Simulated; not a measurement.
# Ti4O12Ba4, LDA +U: a self-consistent calculation at fixed positions

Program: an electronic-structure code (development build), plane waves with its own PAW datasets. The cell is a crystal's, with a point defect. It was generated, and needn't be a real material.

## Input

Lengths are in Å, energies in eV and positions fractional. Keys for the starting density, mixing and convergence are left out.

```yaml
crystal:
  lattice:
    - [4.04972061, 4.04972061, 0.0]
    - [-4.04972061, 4.04972061, 0.0]
    - [0.0, 0.0, 8.09944122]
  atoms:
    - { symbol: Ti, position: [0.0, 0.0, 0.0], spin: 1.0 }
    - { symbol: Ti, position: [0.0, 0.0, 0.5] }
    - { symbol: Ti, position: [0.5, 0.5, 0.0] }
    - { symbol: Ti, position: [0.5, 0.5, 0.5] }
    - { symbol: O, position: [0.265924418, 0.734075582, 0.0] }
    - { symbol: O, position: [0.25, 0.75, 0.5] }
    - { symbol: O, position: [0.734075582, 0.265924418, 0.0] }
    - { symbol: O, position: [0.75, 0.25, 0.5] }
    - { symbol: O, position: [0.265924418, 0.265924418, 0.0] }
    - { symbol: O, position: [0.25, 0.25, 0.5] }
    - { symbol: O, position: [0.734075582, 0.734075582, 0.0] }
    - { symbol: O, position: [0.75, 0.75, 0.5] }
    - { symbol: O, position: [0.0, 0.0, 0.265924418] }
    - { symbol: O, position: [0.0, 0.0, 0.734075582] }
    - { symbol: O, position: [0.5, 0.5, 0.25] }
    - { symbol: O, position: [0.5, 0.5, 0.75] }
    - { symbol: Ba, position: [0.5, 0.0, 0.25] }
    - { symbol: Ba, position: [0.5, 0.0, 0.75] }
    - { symbol: Ba, position: [0.0, 0.5, 0.25] }
    - { symbol: Ba, position: [0.0, 0.5, 0.75] }
kpoints:
  mp_grid: { grid: [3, 3, 3], shift: [0.0, 0.0, 0.5] }
magnetization:
  spin_polarized: true
scf:
  occupations: { method: fermi_dirac, width: 0.0698 }
hamiltonian:
  pseudopotentials: { kind: paw }
  xc: lda
  hubbard:
    projectors: all-electron-ortho-atomic
    sites: [{ species: Ti, l: d, u_eff: 5.04 }]
basis:
  ecutwfc: 420
total_charge: -1
```

## Result

- Free energy: -39587.5235 eV per cell, -1979.3762 eV per atom (its zero depends on the PAW datasets)
- Energy extrapolated to zero smearing: -39587.5235 eV per cell
- Valence electrons: 161
- k-points at the start of the run: 14 (the crystal's symmetry wasn't imposed)
- Spin: collinear
- Total spin moment of the cell: about 1.0 μB

Electrons near each atom are the smooth valence density's integral over a sphere (radii in Å: Ti 1.40, O 0.95, Ba 1.40). The spheres may overlap, only waves up to 11 Å⁻¹ are summed, and the values aren't ionic charges. The spin moments are the program's own, from other spheres that don't overlap.

| Atom | Electrons | Spin moment, μB |
|---|---|---|
| Ti 1 | 10.95 | 0.74 |
| Ti 2 | 11.84 | 0.01 |
| Ti 3 | 12.22 | 0.01 |
| Ti 4 | 11.46 | 0.01 |
| O 5 | 5.71 | -0.01 |
| O 6 | 5.69 | 0.00 |
| O 7 | 5.71 | -0.01 |
| O 8 | 5.69 | 0.00 |
| O 9 | 5.71 | -0.01 |
| O 10 | 5.69 | 0.00 |
| O 11 | 5.71 | -0.01 |
| O 12 | 5.69 | 0.00 |
| O 13 | 5.71 | -0.01 |
| O 14 | 5.71 | -0.01 |
| O 15 | 5.69 | 0.00 |
| O 16 | 5.69 | 0.00 |
| Ba 17 | 7.44 | 0.00 |
| Ba 18 | 7.44 | 0.00 |
| Ba 19 | 7.43 | 0.00 |
| Ba 20 | 7.43 | 0.00 |

Long-wave Fourier components of the smooth valence density, as its integral over the cell times exp(-iG·r), in electrons:

| h k l | d, Å | Re | Im |
|---|---|---|---|
| 0 0 1 | 8.099 | -1.10 | 0.00 |
| 0 1 0 | 5.727 | -2.26 | 0.00 |
| 1 0 0 | 5.727 | -2.23 | 0.00 |
| 0 1 1 | 4.676 | -3.27 | 0.00 |
| 0 1 -1 | 4.676 | -3.27 | 0.00 |
| 1 0 1 | 4.676 | -3.24 | 0.00 |
| 1 0 -1 | 4.676 | -3.24 | 0.00 |
| 0 0 2 | 4.050 | 34.2 | 0.00 |
| 1 1 0 | 4.050 | 34.2 | 0.00 |
| 1 -1 0 | 4.050 | 34.2 | 0.00 |
| 1 1 1 | 3.622 | -0.71 | 0.00 |
| 1 1 -1 | 3.622 | -0.71 | 0.00 |
| 1 -1 1 | 3.622 | -0.71 | 0.00 |
| 1 -1 -1 | 3.622 | -0.71 | 0.00 |

This state isn't known to be the ground state.
